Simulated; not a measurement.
# Ag2AsKO4, a composed functional: a self-consistent calculation at fixed positions

Program: an electronic-structure code (development build), plane waves with its own PAW datasets. The cell is strained, with displaced atoms. It was generated, and needn't be a real material.

## Input

Lengths are in Å, energies in eV and positions fractional. Keys for the starting density, mixing and convergence are left out.

```yaml
crystal:
  lattice:
    - [-2.925381, 2.931487, 3.535776]
    - [2.933132, -2.891869, 3.509211]
    - [2.870707, 2.837195, -3.50275]
  atoms:
    - { symbol: Ag, position: [0.243383, 0.736812, 0.492087] }
    - { symbol: Ag, position: [0.74231, 0.25202, 0.48971] }
    - { symbol: As, position: [0.993661, 0.987304, 0.994941] }
    - { symbol: K, position: [0.506079, 0.503627, 0.99583] }
    - { symbol: O, position: [0.051381, 0.715293, 0.00098] }
    - { symbol: O, position: [0.316054, 0.301122, 0.333267] }
    - { symbol: O, position: [0.702602, 0.032508, 0.017359] }
    - { symbol: O, position: [0.990033, 0.972606, 0.686097] }
kpoints:
  mp_grid: { grid: [4, 4, 5], shift: [0.5, 0.0, 0.0] }
magnetization:
  spin_polarized: false
scf:
  occupations: { method: fermi_dirac }
  lower_state_search: "off"
hamiltonian:
  pseudopotentials: { kind: paw }
  xc: { exchange: rpw86, correlation: lyp }
basis:
  ecutwfc: 420
```

## Result

- Free energy: -24005.4964 eV per cell, -3000.6871 eV per atom (its zero depends on the PAW datasets)
- Energy extrapolated to zero smearing: -24005.4958 eV per cell
- Valence electrons: 86
- k-points at the start of the run: 40
- Spin: not polarised

Electrons near each atom are the smooth valence density's integral over a sphere (radii in Å: Ag 1.40, As 1.40, K 1.40, O 0.95). The spheres may overlap, only waves up to 11 Å⁻¹ are summed, and the values aren't ionic charges.

| Atom | Electrons |
|---|---|
| Ag 1 | 17.97 |
| Ag 2 | 18.02 |
| As 3 | 17.56 |
| K 4 | 7.87 |
| O 5 | 5.94 |
| O 6 | 5.76 |
| O 7 | 5.79 |
| O 8 | 5.87 |

Long-wave Fourier components of the smooth valence density, as its integral over the cell times exp(-iG·r), in electrons:

| h k l | d, Å | Re | Im |
|---|---|---|---|
| 1 0 0 | 4.488 | 11.8 | -0.46 |
| 0 1 0 | 4.484 | 11.4 | 1.01 |
| 1 0 -1 | 4.474 | 11.6 | -0.72 |
| 0 1 -1 | 4.438 | 15.1 | 1.41 |
| 1 -1 0 | 4.130 | -7.07 | -1.81 |
| 0 0 1 | 4.053 | -6.47 | -1.49 |
| 1 1 -1 | 3.522 | -13.9 | -0.20 |
| 1 -1 -1 | 2.901 | 30.4 | -2.11 |
| 1 -1 1 | 2.884 | 31.2 | 2.51 |
| 2 0 -1 | 2.689 | 34.7 | -12.5 |
| 0 2 -1 | 2.671 | 35.9 | -10.2 |
| 1 1 0 | 2.671 | 37.5 | 14.7 |
| 1 1 -2 | 2.646 | 35.8 | 10.8 |
| 2 -1 -1 | 2.451 | 0.34 | -9.05 |

This state isn't known to be the ground state.
